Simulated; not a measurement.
# As4KBrO6, a composed functional: a self-consistent calculation at fixed positions

Program: an electronic-structure code (development build), plane waves with its own PAW datasets. The cell is a known structure type with other elements put in, at an estimated volume, with no exact symmetry. It was generated, and needn't be a real material.

## Input

Lengths are in Å, energies in eV and positions fractional. Keys for the starting density, mixing and convergence are left out.

```yaml
crystal:
  lattice:
    - [5.21203229, 0.01330028, 0.05418132]
    - [-2.59449771, 4.43388416, 0.02178172]
    - [0.09174099, 0.09555393, 8.80892839]
  atoms:
    - { symbol: As, position: [0.314395, 0.683623, 0.279492] }
    - { symbol: As, position: [0.656578, 0.331978, 0.293063] }
    - { symbol: As, position: [0.31045, 0.639133, 0.70017] }
    - { symbol: As, position: [0.648552, 0.378948, 0.715219] }
    - { symbol: K, position: [0.967531, 0.961261, 0.976949] }
    - { symbol: Br, position: [0.997865, 0.016814, 0.508309] }
    - { symbol: O, position: [0.513199, 0.482071, 0.184294] }
    - { symbol: O, position: [0.975167, 0.502383, 0.191271] }
    - { symbol: O, position: [0.468776, 0.986405, 0.190252] }
    - { symbol: O, position: [0.511347, 0.506962, 0.804828] }
    - { symbol: O, position: [0.509952, 0.039462, 0.808119] }
    - { symbol: O, position: [0.997066, 0.476628, 0.803503] }
kpoints:
  mp_grid: { grid: [4, 4, 2], shift: [0.5, 0.0, 0.0] }
magnetization:
  spin_polarized: false
scf:
  occupations: { method: fermi_dirac }
  lower_state_search: "off"
hamiltonian:
  pseudopotentials: { kind: paw }
  xc:
    exchange: { pbe: { weight: 1.0, kappa: 0.573, mu: 0.1345 } }
    correlation: lda
basis:
  ecutwfc: 420
```

## Result

- Free energy: -27101.2487 eV per cell, -2258.4374 eV per atom (its zero depends on the PAW datasets)
- Energy extrapolated to zero smearing: -27101.2487 eV per cell
- Valence electrons: 112
- k-points at the start of the run: 16
- Spin: not polarised

Electrons near each atom are the smooth valence density's integral over a sphere (radii in Å: As 1.40, K 1.40, Br 1.40, O 0.95). The spheres may overlap, only waves up to 11 Å⁻¹ are summed, and the values aren't ionic charges.

| Atom | Electrons |
|---|---|
| As 1 | 15.96 |
| As 2 | 16.06 |
| As 3 | 15.20 |
| As 4 | 17.08 |
| K 5 | 7.81 |
| Br 6 | 6.07 |
| O 7 | 5.89 |
| O 8 | 5.97 |
| O 9 | 6.08 |
| O 10 | 6.37 |
| O 11 | 5.80 |
| O 12 | 5.92 |

Long-wave Fourier components of the smooth valence density, as its integral over the cell times exp(-iG·r), in electrons:

| h k l | d, Å | Re | Im |
|---|---|---|---|
| 0 0 1 | 8.806 | 0.42 | 1.49 |
| 1 0 0 | 4.504 | -22.5 | -0.02 |
| 1 -1 0 | 4.485 | -20.0 | -6.02 |
| 0 1 0 | 4.440 | -26.7 | 0.53 |
| 0 0 2 | 4.403 | -53.8 | -1.05 |
| 1 0 1 | 4.058 | 2.39 | 3.05 |
| 1 -1 1 | 4.008 | 1.44 | 6.00 |
| 0 1 1 | 3.999 | 6.18 | -3.11 |
| 1 -1 -1 | 3.985 | 5.24 | -8.56 |
| 1 0 -1 | 3.963 | 4.06 | 1.36 |
| 0 1 -1 | 3.930 | 3.17 | 5.12 |
| 1 0 2 | 3.195 | 28.3 | 3.96 |
| 0 1 2 | 3.161 | 38.4 | 5.74 |
| 1 -1 2 | 3.153 | 32.2 | 4.10 |

This state isn't known to be the ground state.
